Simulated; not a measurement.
# Ca2Mo2O8, a composed functional: a self-consistent calculation at fixed positions

Program: an electronic-structure code (development build), plane waves with its own PAW datasets. The cell is strained, with displaced atoms. It was generated, and needn't be a real material.

## Input

Lengths are in Å, energies in eV and positions fractional. Keys for the starting density, mixing and convergence are left out.

```yaml
crystal:
  lattice:
    - [-2.53272285, 5.55585564, 2.62322188]
    - [2.43794732, -5.56854906, 2.63960215]
    - [2.63806425, 5.61779636, -2.64822323]
  atoms:
    - { symbol: Ca, position: [0.62825016, 0.26259271, 0.87136006] }
    - { symbol: Ca, position: [0.39271972, 0.74713035, 0.14032024] }
    - { symbol: Mo, position: [0.14266823, 0.29577243, 0.40325079], spin: 2.0 }
    - { symbol: Mo, position: [0.87523912, 0.75982216, 0.62345009], spin: 2.0 }
    - { symbol: O, position: [0.20798713, 0.14857674, 0.87338227] }
    - { symbol: O, position: [0.76324507, 0.4114939, 0.57820993] }
    - { symbol: O, position: [0.84918836, 0.89484178, 0.1253085] }
    - { symbol: O, position: [0.26356189, 0.64731761, 0.45612833] }
    - { symbol: O, position: [0.04012602, 0.31928239, 0.71225621] }
    - { symbol: O, position: [0.40409654, 0.19902458, 0.23378042] }
    - { symbol: O, position: [0.97118643, 0.66662402, 0.27076323] }
    - { symbol: O, position: [0.59860567, 0.82549833, 0.78826279] }
kpoints:
  mp_grid: { grid: [4, 5, 4], shift: [0.5, 0.5, 0.5] }
magnetization:
  spin_polarized: true
scf:
  occupations: { method: fermi_dirac }
hamiltonian:
  pseudopotentials: { kind: paw }
  xc: { exchange: { b88: 0.64, slater: 0.36 }, correlation: pbe }
total_charge: -1
basis:
  ecutwfc: 420
```

## Result

- Free energy: -17894.6018 eV per cell, -1491.2168 eV per atom (its zero depends on the PAW datasets)
- Energy extrapolated to zero smearing: -17894.5087 eV per cell
- Valence electrons: 97
- k-points at the start of the run: 40
- Spin: collinear
- Total spin moment of the cell: about 0.8 μB

Electrons near each atom are the smooth valence density's integral over a sphere (radii in Å: Ca 1.40, Mo 1.40, O 0.95). The spheres may overlap, only waves up to 11 Å⁻¹ are summed, and the values aren't ionic charges. The spin moments are the program's own, from other spheres that don't overlap.

| Atom | Electrons | Spin moment, μB |
|---|---|---|
| Ca 1 | 8.64 | 0.01 |
| Ca 2 | 8.61 | 0.01 |
| Mo 3 | 14.58 | 0.08 |
| Mo 4 | 14.12 | 0.18 |
| O 5 | 5.77 | 0.02 |
| O 6 | 5.89 | 0.02 |
| O 7 | 5.81 | 0.01 |
| O 8 | 5.96 | 0.00 |
| O 9 | 5.72 | 0.01 |
| O 10 | 5.66 | 0.01 |
| O 11 | 5.67 | 0.01 |
| O 12 | 5.69 | 0.01 |

Long-wave Fourier components of the smooth valence density, as its integral over the cell times exp(-iG·r), in electrons:

| h k l | d, Å | Re | Im |
|---|---|---|---|
| 1 -1 1 | 5.586 | 1.08 | -0.36 |
| 0 1 -1 | 4.769 | 9.86 | -1.82 |
| 1 0 0 | 4.753 | 9.22 | -1.20 |
| 0 0 1 | 4.654 | -8.40 | 1.84 |
| 1 -1 0 | 4.587 | 6.64 | 1.08 |
| 1 0 -1 | 3.689 | 0.23 | 1.32 |
| 0 1 0 | 3.618 | -3.63 | 0.23 |
| 0 1 -2 | 3.103 | -27.7 | 0.08 |
| 2 -1 0 | 3.055 | 27.2 | -0.72 |
| 1 0 1 | 3.051 | -27.3 | 2.87 |
| 1 -2 2 | 3.046 | -7.30 | -1.89 |
| 2 -1 1 | 3.034 | -6.27 | -1.34 |
| 1 -1 2 | 3.030 | -5.29 | 0.86 |
| 1 -2 1 | 3.022 | 27.3 | 0.93 |

This state isn't known to be the ground state.
